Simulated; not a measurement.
# Nb5Pd4P4, a composed functional: a self-consistent calculation at fixed positions

Program: an electronic-structure code (development build), plane waves with its own PAW datasets. The cell is strained, with displaced atoms. It was generated, and needn't be a real material.

## Input

Lengths are in Å, energies in eV and positions fractional. Keys for the starting density, mixing and convergence are left out.

```yaml
crystal:
  lattice:
    - [0.007418, 0.007879, 3.658347]
    - [5.125729, -5.22664, 1.828521]
    - [5.023305, 5.131634, -1.807501]
  atoms:
    - { symbol: Nb, position: [0.999147, 0.007168, 0.974427] }
    - { symbol: Nb, position: [0.335217, 0.960988, 0.656743] }
    - { symbol: Nb, position: [0.276193, 0.319901, 0.932005] }
    - { symbol: Nb, position: [0.651927, 0.049801, 0.300531] }
    - { symbol: Nb, position: [0.676847, 0.706847, 0.055981] }
    - { symbol: Pd, position: [0.109712, 0.278134, 0.48043] }
    - { symbol: Pd, position: [0.410445, 0.494753, 0.281608] }
    - { symbol: Pd, position: [0.812835, 0.734392, 0.507354] }
    - { symbol: Pd, position: [0.653898, 0.49715, 0.704991] }
    - { symbol: P, position: [0.213495, 0.839504, 0.31798] }
    - { symbol: P, position: [0.054593, 0.691918, 0.803951] }
    - { symbol: P, position: [0.788031, 0.188289, 0.687392] }
    - { symbol: P, position: [0.977097, 0.30128, 0.176669] }
kpoints:
  mp_grid: { grid: [5, 3, 3], shift: [0.0, 0.0, 0.0] }
magnetization:
  spin_polarized: false
scf:
  occupations: { method: tetrahedron }
  lower_state_search: "off"
hamiltonian:
  pseudopotentials: { kind: paw }
  xc: { exchange: slater, correlation: lyp }
basis:
  ecutwfc: 420
```

## Result

- Free energy: -51990.5848 eV per cell, -3999.2758 eV per atom (its zero depends on the PAW datasets)
- Valence electrons: 157
- k-points at the start of the run: 23
- Spin: not polarised

Electrons near each atom are the smooth valence density's integral over a sphere (radii in Å: Nb 1.40, Pd 1.40, P 1.39). The spheres may overlap, only waves up to 11 Å⁻¹ are summed, and the values aren't ionic charges.

| Atom | Electrons |
|---|---|
| Nb 1 | 11.62 |
| Nb 2 | 11.64 |
| Nb 3 | 11.51 |
| Nb 4 | 11.65 |
| Nb 5 | 11.34 |
| Pd 6 | 17.81 |
| Pd 7 | 17.55 |
| Pd 8 | 17.89 |
| Pd 9 | 17.76 |
| P 10 | 5.35 |
| P 11 | 5.32 |
| P 12 | 5.43 |
| P 13 | 5.37 |

Long-wave Fourier components of the smooth valence density, as its integral over the cell times exp(-iG·r), in electrons:

| h k l | d, Å | Re | Im |
|---|---|---|---|
| 0 1 0 | 7.319 | -11.1 | -1.67 |
| 0 0 1 | 7.185 | -18.4 | -0.06 |
| 0 1 -1 | 5.182 | 5.34 | -0.19 |
| 0 1 1 | 5.074 | 3.48 | -0.76 |
| 0 2 0 | 3.660 | 4.37 | 4.11 |
| 0 0 2 | 3.592 | 5.55 | 0.54 |
| 1 0 0 | 3.454 | -3.10 | 5.93 |
| 1 1 0 | 3.446 | -8.95 | -9.32 |
| 1 1 -1 | 3.445 | -6.38 | 7.79 |
| 1 0 -1 | 3.437 | 1.88 | -9.65 |
| 0 2 -1 | 3.289 | 12.9 | -3.10 |
| 0 1 -2 | 3.252 | 1.81 | 2.14 |
| 0 2 1 | 3.233 | 4.92 | -0.67 |
| 0 1 2 | 3.198 | 24.3 | 3.27 |

This state isn't known to be the ground state.
